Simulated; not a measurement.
# Lu2P4Cu2, PBE with spin-orbit coupling: a self-consistent calculation at fixed positions

Program: an electronic-structure code (development build), plane waves with its own PAW datasets. The cell is a known structure type with other elements put in, then strained and with its atoms displaced. It was generated, and needn't be a real material.

## Input

Lengths are in Å, energies in eV and positions fractional. Keys for the starting density, mixing and convergence are left out.

```yaml
crystal:
  lattice:
    - [3.533736, 0.047182, -0.050422]
    - [0.047182, 3.607562, -0.087102]
    - [-0.127833, -0.220826, 10.098139]
  atoms:
    - { symbol: Lu, position: [0.25655, 0.265541, 0.240708] }
    - { symbol: Lu, position: [0.74922, 0.749204, 0.765324] }
    - { symbol: P, position: [0.747489, 0.251285, 0.999641] }
    - { symbol: P, position: [0.262962, 0.752931, 0.999099] }
    - { symbol: P, position: [0.715975, 0.750587, 0.344037] }
    - { symbol: P, position: [0.228081, 0.250618, 0.657078] }
    - { symbol: Cu, position: [0.741782, 0.265534, 0.49623], spin: 1, spin_axis: [-0.01266, -0.02186, 0.99968] }
    - { symbol: Cu, position: [0.239592, 0.737955, 0.502707], spin: 1, spin_axis: [-0.01266, -0.02186, 0.99968] }
kpoints:
  mp_grid: { grid: [5, 5, 2], shift: [0.0, 0.5, 0.0] }
magnetization:
  noncollinear: true
  spin_orbit: true
scf:
  occupations: { method: fermi_dirac }
hamiltonian:
  pseudopotentials: { kind: paw_fr }
  xc: pbe
basis:
  ecutwfc: 420
```

## Result

- Free energy: -45779.1648 eV per cell, -5722.3956 eV per atom (its zero depends on the PAW datasets)
- Energy extrapolated to zero smearing: -45779.1480 eV per cell
- Valence electrons: 108
- k-points at the start of the run: 50
- Spin: spinor wavefunctions, with every site's spin moment under 0.01 μB

Electrons near each atom are the smooth valence density's integral over a sphere (radii in Å: Lu 1.40, P 1.39, Cu 1.40). The spheres may overlap, only waves up to 11 Å⁻¹ are summed, and the values aren't ionic charges.

| Atom | Electrons |
|---|---|
| Lu 1 | 23.00 |
| Lu 2 | 23.00 |
| P 3 | 4.53 |
| P 4 | 4.53 |
| P 5 | 4.96 |
| P 6 | 4.91 |
| Cu 7 | 19.03 |
| Cu 8 | 19.02 |

Long-wave Fourier components of the smooth valence density, as its integral over the cell times exp(-iG·r), in electrons:

| h k l | d, Å | Re | Im |
|---|---|---|---|
| 0 0 1 | 10.087 | -29.2 | -0.14 |
| 0 0 2 | 5.044 | -3.89 | 1.91 |
| 0 1 0 | 3.604 | -4.66 | 0.13 |
| 1 0 0 | 3.532 | -1.08 | 0.00 |
| 0 1 -1 | 3.444 | 36.1 | -1.05 |
| 0 0 3 | 3.362 | -30.1 | 0.18 |
| 1 0 -1 | 3.361 | 31.7 | -0.69 |
| 0 1 1 | 3.346 | -30.5 | 2.35 |
| 1 0 1 | 3.307 | -32.2 | 2.06 |
| 0 1 -2 | 2.997 | 6.71 | 0.02 |
| 1 0 -2 | 2.929 | 10.3 | 0.82 |
| 0 1 2 | 2.871 | -7.71 | 0.32 |
| 1 0 2 | 2.858 | -8.31 | -0.34 |
| 1 1 0 | 2.555 | -4.05 | 2.72 |

This state isn't known to be the ground state.
